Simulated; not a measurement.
# Sn2As4Zn2, PBE: a self-consistent calculation at fixed positions

Program: an electronic-structure code (development build), plane waves with its own PAW datasets. The cell matches entry 2310651 of the Crystallography Open Database, at 0.981 times its volume per atom.

## Input

Lengths are in Å, energies in eV and positions fractional. Keys for the starting density, mixing and convergence are left out.

```yaml
crystal:
  lattice:
    - [0.0, 5.81389, 0.0]
    - [5.81389, 0.0, 0.0]
    - [2.906945, 2.906945, -5.81389]
  atoms:
    - { symbol: Sn, position: [0.5, 0.5, 0.0] }
    - { symbol: Sn, position: [0.25, 0.75, 0.5] }
    - { symbol: As, position: [0.375, 0.362, 0.75] }
    - { symbol: As, position: [0.638, 0.125, 0.25] }
    - { symbol: As, position: [0.875, 0.888, 0.75] }
    - { symbol: As, position: [0.112, 0.625, 0.25] }
    - { symbol: Zn, position: [0.0, 0.0, 0.0] }
    - { symbol: Zn, position: [0.75, 0.25, 0.5] }
kpoints:
  mp_grid: { grid: [4, 4, 3], shift: [0.5, 0.5, 0.0] }
magnetization:
  spin_polarized: false
scf:
  occupations: { method: fermi_dirac, width: 0.0315 }
  lower_state_search: "off"
hamiltonian:
  pseudopotentials: { kind: paw }
  xc: pbe
basis:
  ecutwfc: 420
```

## Result

- Free energy: -38112.2704 eV per cell, -4764.0338 eV per atom (its zero depends on the PAW datasets)
- Energy extrapolated to zero smearing: -38112.2704 eV per cell
- Valence electrons: 112
- k-points at the start of the run: 16
- Spin: not polarised

Electrons near each atom are the smooth valence density's integral over a sphere (radii in Å: Sn 1.40, As 1.40, Zn 1.40). The spheres may overlap, only waves up to 11 Å⁻¹ are summed, and the values aren't ionic charges.

| Atom | Electrons |
|---|---|
| Sn 1 | 12.35 |
| Sn 2 | 12.35 |
| As 3 | 14.19 |
| As 4 | 14.19 |
| As 5 | 14.19 |
| As 6 | 14.19 |
| Zn 7 | 11.35 |
| Zn 8 | 11.35 |

Long-wave Fourier components of the smooth valence density, as its integral over the cell times exp(-iG·r), in electrons:

| h k l | d, Å | Re | Im |
|---|---|---|---|
| 0 1 0 | 5.200 | 0.67 | -0.67 |
| 0 1 1 | 5.200 | 0.67 | 0.67 |
| 1 0 0 | 5.200 | 0.67 | 0.67 |
| 1 0 1 | 5.200 | 0.67 | -0.67 |
| 1 1 0 | 3.357 | 35.6 | 43.1 |
| 1 1 2 | 3.357 | 35.6 | -43.1 |
| 1 -1 1 | 3.357 | 35.6 | 43.1 |
| 1 -1 -1 | 3.357 | 35.6 | -43.1 |
| 0 1 2 | 3.225 | -1.03 | 1.03 |
| 0 1 -1 | 3.225 | -1.03 | -1.03 |
| 1 0 2 | 3.225 | -1.03 | -1.03 |
| 1 0 -1 | 3.225 | -1.03 | 1.03 |
| 0 0 2 | 2.907 | -7.03 | 0.00 |
| 0 2 1 | 2.907 | -6.79 | 0.00 |

This state isn't known to be the ground state.
